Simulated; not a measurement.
# Li2Sb2N2, r2SCAN: a self-consistent calculation at fixed positions

Program: an electronic-structure code (development build), plane waves with its own PAW datasets. The cell is a known structure type with other elements put in, then strained and with its atoms displaced. It was generated, and needn't be a real material.

## Input

Lengths are in Å, energies in eV and positions fractional. Keys for the starting density, mixing and convergence are left out.

```yaml
crystal:
  lattice:
    - [3.686527, 0.009316, -0.001627]
    - [0.009316, 3.680332, -0.005726]
    - [-0.003317, -0.011672, 7.432324]
  atoms:
    - { symbol: Li, position: [0.919802, 0.466017, 0.304142] }
    - { symbol: Li, position: [0.432284, 0.024531, 0.69784] }
    - { symbol: Sb, position: [0.050121, 0.030038, 0.003184] }
    - { symbol: Sb, position: [0.500463, 0.458825, 0.984136] }
    - { symbol: "N", position: [0.978331, 0.524068, 0.643445] }
    - { symbol: "N", position: [0.519325, 0.019192, 0.37533] }
kpoints:
  mp_grid: { grid: [5, 5, 3], shift: [0.0, 0.0, 0.0] }
magnetization:
  spin_polarized: false
scf:
  occupations: { method: fermi_dirac }
  lower_state_search: "off"
hamiltonian:
  pseudopotentials: { kind: paw }
  xc: r2scan
basis:
  ecutwfc: 500
```

## Result

- Free energy: -14167.1718 eV per cell, -2361.1953 eV per atom (its zero depends on the PAW datasets)
- Energy extrapolated to zero smearing: -14167.0758 eV per cell
- Valence electrons: 46
- k-points at the start of the run: 38
- Spin: not polarised

Electrons near each atom are the smooth valence density's integral over a sphere (radii in Å: Li 1.40, Sb 1.40, N 1.02). The spheres may overlap, only waves up to 11 Å⁻¹ are summed, and the values aren't ionic charges.

| Atom | Electrons |
|---|---|
| Li 1 | 2.60 |
| Li 2 | 2.67 |
| Sb 3 | 13.62 |
| Sb 4 | 13.62 |
| N 5 | 4.25 |
| N 6 | 4.25 |

Long-wave Fourier components of the smooth valence density, as its integral over the cell times exp(-iG·r), in electrons:

| h k l | d, Å | Re | Im |
|---|---|---|---|
| 0 0 1 | 7.432 | 18.7 | 1.46 |
| 0 0 2 | 3.716 | 16.4 | 1.77 |
| 1 0 0 | 3.687 | -0.61 | -2.01 |
| 0 1 0 | 3.680 | 0.23 | -5.19 |
| 1 0 -1 | 3.304 | -1.63 | -4.55 |
| 0 1 -1 | 3.302 | 0.52 | -1.17 |
| 1 0 1 | 3.301 | 1.44 | -2.62 |
| 0 1 1 | 3.294 | -0.74 | -6.85 |
| 0 1 -2 | 2.619 | -0.29 | -4.79 |
| 1 0 -2 | 2.618 | 0.16 | 2.96 |
| 1 0 2 | 2.616 | -1.83 | -8.24 |
| 1 1 0 | 2.611 | 6.00 | -2.67 |
| 0 1 2 | 2.611 | 2.04 | -1.34 |
| 1 -1 0 | 2.598 | 6.76 | -5.23 |

This state isn't known to be the ground state.
